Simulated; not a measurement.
# Mn2Sr2Sn2, PBE +U: a self-consistent calculation at fixed positions

Program: an electronic-structure code (development build), plane waves with its own PAW datasets. The cell is strained, with displaced atoms. It was generated, and needn't be a real material.

## Input

Lengths are in Å, energies in eV and positions fractional. Keys for the starting density, mixing and convergence are left out.

```yaml
crystal:
  lattice:
    - [4.556263, -0.057247, -0.049176]
    - [-0.057247, 4.310893, -0.068809]
    - [-0.081854, -0.114533, 7.726662]
  atoms:
    - { symbol: Mn, position: [0.747795, 0.255651, 0.515735], spin: 4.5, spin_axis: [-0.01059, -0.01482, 0.99983] }
    - { symbol: Mn, position: [0.221381, 0.715376, 0.504372], spin: -4.5, spin_axis: [-0.01059, -0.01482, 0.99983] }
    - { symbol: Sr, position: [0.229448, 0.23483, 0.158517] }
    - { symbol: Sr, position: [0.722168, 0.73548, 0.837399] }
    - { symbol: Sn, position: [0.245527, 0.291775, 0.699799] }
    - { symbol: Sn, position: [0.758748, 0.760783, 0.292123] }
kpoints:
  mp_grid: { grid: [4, 4, 3], shift: [0.0, 0.5, 0.5] }
magnetization:
  noncollinear: true
  spin_orbit: false
scf:
  occupations: { method: gaussian, width: 0.0233 }
hamiltonian:
  pseudopotentials: { kind: paw }
  xc: pbe
  hubbard:
    projectors: all-electron-ortho-atomic
    sites: [{ species: Mn, l: d, u_eff: 4.98 }]
basis:
  ecutwfc: 420
```

## Result

- Free energy: -26931.9061 eV per cell, -4488.6510 eV per atom (its zero depends on the PAW datasets)
- Energy extrapolated to zero smearing: -26931.9061 eV per cell
- Valence electrons: 78
- k-points at the start of the run: 48
- Spin: spinor wavefunctions
- Total spin moment of the cell: about (0.0, 0.0, 0.0) μB

Electrons near each atom are the smooth valence density's integral over a sphere (radii in Å: Mn 1.40, Sr 1.40, Sn 1.40). The spheres may overlap, only waves up to 11 Å⁻¹ are summed, and the values aren't ionic charges. The spin moments are the program's own, under a smooth weight round each atom that overlaps its neighbours', so an atom can show some of a neighbour's spin and they needn't add up to the total.

| Atom | Electrons | Spin moment (x, y, z), μB |
|---|---|---|
| Mn 1 | 14.11 | -0.04, -0.06, 4.07 |
| Mn 2 | 14.19 | 0.04, 0.06, -4.04 |
| Sr 3 | 8.09 | 0.00, 0.00, 0.00 |
| Sr 4 | 8.11 | 0.00, 0.00, 0.00 |
| Sn 5 | 12.67 | 0.00, 0.00, -0.02 |
| Sn 6 | 12.53 | 0.00, 0.00, 0.00 |

Eigenvalues of the Hubbard occupation matrices (spin and orbital together):

- Mn 1 3d: 0.05 0.07 0.09 0.09 0.12 0.98 0.99 0.99 0.99 0.99
- Mn 2 3d: 0.04 0.07 0.07 0.10 0.15 0.98 0.99 0.99 0.99 0.99

Long-wave Fourier components of the smooth valence density, as its integral over the cell times exp(-iG·r), in electrons:

| h k l | d, Å | Re | Im |
|---|---|---|---|
| 0 0 1 | 7.722 | -26.1 | 1.68 |
| 1 0 0 | 4.554 | 2.65 | 0.14 |
| 0 1 0 | 4.308 | -5.13 | 0.07 |
| 1 0 -1 | 3.961 | -10.7 | 2.01 |
| 1 0 1 | 3.886 | 5.99 | -1.57 |
| 0 0 2 | 3.861 | 1.15 | -3.93 |
| 0 1 -1 | 3.813 | -5.91 | 4.61 |
| 0 1 1 | 3.713 | 12.9 | -3.60 |
| 1 -1 0 | 3.172 | 5.43 | 3.05 |
| 1 1 0 | 3.089 | -5.64 | 4.54 |
| 1 0 -2 | 2.978 | 16.8 | 0.56 |
| 1 -1 1 | 2.942 | 18.4 | -2.01 |
| 1 -1 -1 | 2.926 | 22.9 | 1.30 |
| 0 1 -2 | 2.921 | 16.7 | -1.88 |

This state isn't known to be the ground state.
